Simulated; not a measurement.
# Bi2CaC2O7, PBE: a self-consistent calculation at fixed positions

Program: an electronic-structure code (development build), plane waves with its own PAW datasets. The cell is a crystal's, with a point defect. It was generated, and needn't be a real material.

## Input

Lengths are in Å, energies in eV and positions fractional. Keys for the starting density, mixing and convergence are left out.

```yaml
crystal:
  lattice:
    - [-0.00465, 3.72639, -0.030698]
    - [3.767178, -0.004648, -0.113633]
    - [2.208439, 1.949227, -10.696215]
  atoms:
    - { symbol: Bi, position: [0.687124, 0.693337, 0.616862] }
    - { symbol: Bi, position: [0.307533, 0.306881, 0.385318] }
    - { symbol: Ca, position: [0.506915, 0.496536, 0.998645] }
    - { symbol: C, position: [0.915602, 0.918246, 0.178279] }
    - { symbol: C, position: [0.090072, 0.093109, 0.820093] }
    - { symbol: O, position: [0.745572, 0.248046, 0.509896] }
    - { symbol: O, position: [0.64109, 0.949947, 0.124576] }
    - { symbol: O, position: [0.225145, 0.928629, 0.123054] }
    - { symbol: O, position: [0.352236, 0.069793, 0.877164] }
    - { symbol: O, position: [0.76534, 0.07552, 0.876958] }
    - { symbol: O, position: [0.856589, 0.855476, 0.300787] }
    - { symbol: O, position: [0.147784, 0.145539, 0.701615] }
kpoints:
  mp_grid: { grid: [5, 5, 2], shift: [0.0, 0.0, 0.0] }
magnetization:
  spin_polarized: false
scf:
  occupations: { method: fermi_dirac }
  lower_state_search: "off"
hamiltonian:
  pseudopotentials: { kind: paw }
  xc: pbe
basis:
  ecutwfc: 420
```

## Result

- Free energy: -31071.7697 eV per cell, -2589.3141 eV per atom (its zero depends on the PAW datasets)
- Energy extrapolated to zero smearing: -31071.7221 eV per cell
- Valence electrons: 90
- k-points at the start of the run: 26
- Spin: not polarised

Electrons near each atom are the smooth valence density's integral over a sphere (radii in Å: Bi 1.40, Ca 1.40, C 1.06, O 0.95). The spheres may overlap, only waves up to 11 Å⁻¹ are summed, and the values aren't ionic charges.

| Atom | Electrons |
|---|---|
| Bi 1 | 12.75 |
| Bi 2 | 12.67 |
| Ca 3 | 8.57 |
| C 4 | 6.42 |
| C 5 | 6.41 |
| O 6 | 5.71 |
| O 7 | 6.12 |
| O 8 | 6.24 |
| O 9 | 6.16 |
| O 10 | 6.16 |
| O 11 | 5.92 |
| O 12 | 5.98 |

Long-wave Fourier components of the smooth valence density, as its integral over the cell times exp(-iG·r), in electrons:

| h k l | d, Å | Re | Im |
|---|---|---|---|
| 0 0 1 | 10.608 | -1.16 | 0.60 |
| 0 0 2 | 5.304 | 3.72 | -0.50 |
| 0 1 1 | 3.744 | 15.4 | 3.72 |
| 1 0 1 | 3.680 | -8.18 | -4.94 |
| 0 1 0 | 3.666 | 15.5 | -5.79 |
| 1 0 0 | 3.659 | -8.16 | 4.73 |
| 0 0 3 | 3.536 | 2.11 | 0.70 |
| 0 1 2 | 3.409 | 7.51 | -5.30 |
| 1 0 2 | 3.319 | -1.96 | 4.89 |
| 1 0 -1 | 3.274 | -1.53 | -3.87 |
| 0 1 -1 | 3.240 | 6.40 | 4.31 |
| 0 1 3 | 2.904 | -28.5 | 4.68 |
| 1 0 3 | 2.823 | -22.2 | -4.22 |
| 1 0 -2 | 2.777 | -22.0 | 4.20 |

This state isn't known to be the ground state.
